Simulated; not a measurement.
# ZnLu2, r2SCAN: a self-consistent calculation at fixed positions

Program: an electronic-structure code (development build), plane waves with its own PAW datasets. The cell is a known structure type with other elements put in, then strained and with its atoms displaced. It was generated, and needn't be a real material.

## Input

Lengths are in Å, energies in eV and positions fractional. Keys for the starting density, mixing and convergence are left out.

```yaml
crystal:
  lattice:
    - [1.176152, -1.611805, -3.054322]
    - [0.011868, 2.041155, -3.093678]
    - [5.252993, 1.550276, 2.993016]
  atoms:
    - { symbol: Zn, position: [0.981458, 0.97426, 0.98587] }
    - { symbol: Lu, position: [0.256578, 0.266106, 0.74627] }
    - { symbol: Lu, position: [0.771556, 0.729578, 0.246705] }
kpoints:
  mp_grid: { grid: [6, 6, 3], shift: [0.0, 0.5, 0.5] }
magnetization:
  spin_polarized: false
scf:
  occupations: { method: fermi_dirac }
  lower_state_search: "off"
hamiltonian:
  pseudopotentials: { kind: paw }
  xc: r2scan
basis:
  ecutwfc: 500
```

## Result

- Free energy: -32812.1633 eV per cell, -10937.3878 eV per atom (its zero depends on the PAW datasets)
- Energy extrapolated to zero smearing: -32812.1048 eV per cell
- Valence electrons: 62
- k-points at the start of the run: 54
- Spin: not polarised

Electrons near each atom are the smooth valence density's integral over a sphere (radii in Å: Zn 1.40, Lu 1.40). The spheres may overlap, only waves up to 11 Å⁻¹ are summed, and the values aren't ionic charges.

| Atom | Electrons |
|---|---|
| Zn 1 | 11.88 |
| Lu 2 | 22.96 |
| Lu 3 | 22.89 |

Long-wave Fourier components of the smooth valence density, as its integral over the cell times exp(-iG·r), in electrons:

| h k l | d, Å | Re | Im |
|---|---|---|---|
| 0 0 1 | 5.966 | 10.8 | 0.97 |
| 0 1 0 | 3.247 | 4.59 | 1.38 |
| 1 0 0 | 3.214 | 10.4 | 0.90 |
| 0 1 -1 | 3.088 | -26.0 | 0.92 |
| 1 1 -1 | 3.065 | 10.8 | 1.43 |
| 1 0 -1 | 3.012 | -25.6 | 4.01 |
| 1 1 0 | 3.000 | -25.9 | 4.90 |
| 0 0 2 | 2.983 | -25.9 | -0.03 |
| 1 0 1 | 2.676 | 39.5 | -0.49 |
| 0 1 1 | 2.663 | 39.2 | 3.08 |
| 1 1 -2 | 2.516 | 37.8 | -2.85 |
| 0 1 -2 | 2.418 | 10.7 | -0.21 |
| 1 1 1 | 2.411 | 4.75 | 2.72 |
| 1 0 -2 | 2.358 | 5.81 | -0.26 |

This state isn't known to be the ground state.
